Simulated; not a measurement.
# O4Br2Cd2Bi2, a composed functional: a self-consistent calculation at fixed positions

Program: an electronic-structure code (development build), plane waves with its own PAW datasets. The cell is a known structure type with other elements put in, at an estimated volume. It was generated, and needn't be a real material.

## Input

Lengths are in Å, energies in eV and positions fractional. Keys for the starting density, mixing and convergence are left out.

```yaml
crystal:
  lattice:
    - [7.710274, 0.0, 0.0]
    - [0.0, 4.206519, 0.0]
    - [-1.230608, 0.0, 6.032971]
  atoms:
    - { symbol: O, position: [0.864, 0.25, 0.513] }
    - { symbol: O, position: [0.136, 0.75, 0.487] }
    - { symbol: O, position: [0.4, 0.25, 0.555] }
    - { symbol: O, position: [0.6, 0.75, 0.445] }
    - { symbol: Br, position: [0.8182, 0.75, 0.036] }
    - { symbol: Br, position: [0.1818, 0.25, 0.964] }
    - { symbol: Cd, position: [0.9092, 0.75, 0.6637] }
    - { symbol: Cd, position: [0.0908, 0.25, 0.3363] }
    - { symbol: Bi, position: [0.5954, 0.25, 0.3101] }
    - { symbol: Bi, position: [0.4046, 0.75, 0.6899] }
kpoints:
  mp_grid: { grid: [3, 4, 3], shift: [0.0, 0.5, 0.0] }
magnetization:
  spin_polarized: false
scf:
  occupations: { method: fermi_dirac, width: 0.0275 }
  lower_state_search: "off"
hamiltonian:
  pseudopotentials: { kind: paw }
  xc: { exchange: rpbe, correlation: vwn5 }
basis:
  ecutwfc: 420
```

## Result

- Free energy: -49626.6993 eV per cell, -4962.6699 eV per atom (its zero depends on the PAW datasets)
- Energy extrapolated to zero smearing: -49626.6993 eV per cell
- Valence electrons: 108
- k-points at the start of the run: 10
- Spin: not polarised

Electrons near each atom are the smooth valence density's integral over a sphere (radii in Å: O 0.95, Br 1.40, Cd 1.40, Bi 1.40). The spheres may overlap, only waves up to 11 Å⁻¹ are summed, and the values aren't ionic charges.

| Atom | Electrons |
|---|---|
| O 1 | 5.67 |
| O 2 | 5.67 |
| O 3 | 5.69 |
| O 4 | 5.69 |
| Br 5 | 6.21 |
| Br 6 | 6.21 |
| Cd 7 | 18.70 |
| Cd 8 | 18.70 |
| Bi 9 | 12.71 |
| Bi 10 | 12.71 |

Long-wave Fourier components of the smooth valence density, as the integral over the cell of the density times exp(-iG·r), in electrons:

| h k l | d, Å | Re | Im |
|---|---|---|---|
| 1 0 0 | 7.555 | 12.8 | 0.00 |
| 0 0 1 | 6.033 | -38.3 | 0.00 |
| 1 0 -1 | 5.254 | -2.35 | 0.00 |
| 1 0 1 | 4.313 | -3.45 | 0.00 |
| 2 0 0 | 3.777 | 16.1 | 0.00 |
| 1 1 0 | 3.675 | -11.2 | 0.00 |
| 1 -1 0 | 3.675 | 11.2 | 0.00 |
| 2 0 -1 | 3.535 | 26.5 | 0.00 |
| 0 1 1 | 3.451 | -36.0 | 0.00 |
| 0 1 -1 | 3.451 | 36.0 | 0.00 |
| 1 1 -1 | 3.284 | 5.26 | 0.00 |
| 1 -1 -1 | 3.284 | -5.26 | 0.00 |
| 1 0 -2 | 3.017 | -5.53 | 0.00 |
| 0 0 2 | 3.017 | -2.91 | 0.00 |

This state isn't known to be the ground state.
